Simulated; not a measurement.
# AgSbLi2, r2SCAN: a self-consistent calculation at fixed positions

Program: an electronic-structure code (development build), plane waves with its own PAW datasets. The cell is strained, with displaced atoms. It was generated, and needn't be a real material.

## Input

Lengths are in Å, energies in eV and positions fractional. Keys for the starting density, mixing and convergence are left out.

```yaml
crystal:
  lattice:
    - [0.02225, 3.283868, 3.318372]
    - [3.37096, 0.002881, 3.337741]
    - [3.372995, 3.305272, 0.000846]
  atoms:
    - { symbol: Ag, position: [0.692152, 0.750397, 0.77944] }
    - { symbol: Sb, position: [0.873016, 0.025695, 0.062333] }
    - { symbol: Li, position: [0.314805, 0.153511, 0.285363] }
    - { symbol: Li, position: [0.407849, 0.544925, 0.537101] }
kpoints:
  mp_grid: { grid: [5, 5, 5], shift: [0.5, 0.0, 0.0] }
magnetization:
  spin_polarized: false
scf:
  occupations: { method: fermi_dirac }
  lower_state_search: "off"
hamiltonian:
  pseudopotentials: { kind: paw }
  xc: r2scan
basis:
  ecutwfc: 500
```

## Result

- Free energy: -14514.2446 eV per cell, -3628.5611 eV per atom (its zero depends on the PAW datasets)
- Energy extrapolated to zero smearing: -14514.2438 eV per cell
- Valence electrons: 40
- k-points at the start of the run: 63
- Spin: not polarised

Electrons near each atom are the smooth valence density's integral over a sphere (radii in Å: Ag 1.40, Sb 1.40, Li 1.40). The spheres may overlap, only waves up to 11 Å⁻¹ are summed, and the values aren't ionic charges.

| Atom | Electrons |
|---|---|
| Ag 1 | 18.12 |
| Sb 2 | 13.28 |
| Li 3 | 3.07 |
| Li 4 | 2.56 |

Long-wave Fourier components of the smooth valence density, as the integral over the cell of the density times exp(-iG·r), in electrons:

| h k l | d, Å | Re | Im |
|---|---|---|---|
| 1 1 1 | 3.851 | 11.0 | -9.90 |
| 0 0 1 | 3.850 | 10.1 | 8.79 |
| 0 1 0 | 3.847 | 9.83 | 11.8 |
| 1 0 0 | 3.817 | -0.39 | 18.3 |
| 0 1 1 | 3.361 | -5.23 | -4.32 |
| 1 1 0 | 3.328 | -4.97 | 1.17 |
| 1 0 1 | 3.293 | -4.18 | 3.23 |
| 1 2 1 | 2.372 | 20.1 | 2.91 |
| 1 1 2 | 2.361 | 20.3 | -1.77 |
| 1 0 -1 | 2.357 | 13.9 | 12.6 |
| 0 1 -1 | 2.347 | 19.5 | 4.53 |
| 1 -1 0 | 2.344 | 15.3 | 9.14 |
| 2 1 1 | 2.334 | 14.8 | 11.4 |
| 1 2 2 | 2.027 | 4.89 | 5.93 |

This state isn't known to be the ground state.
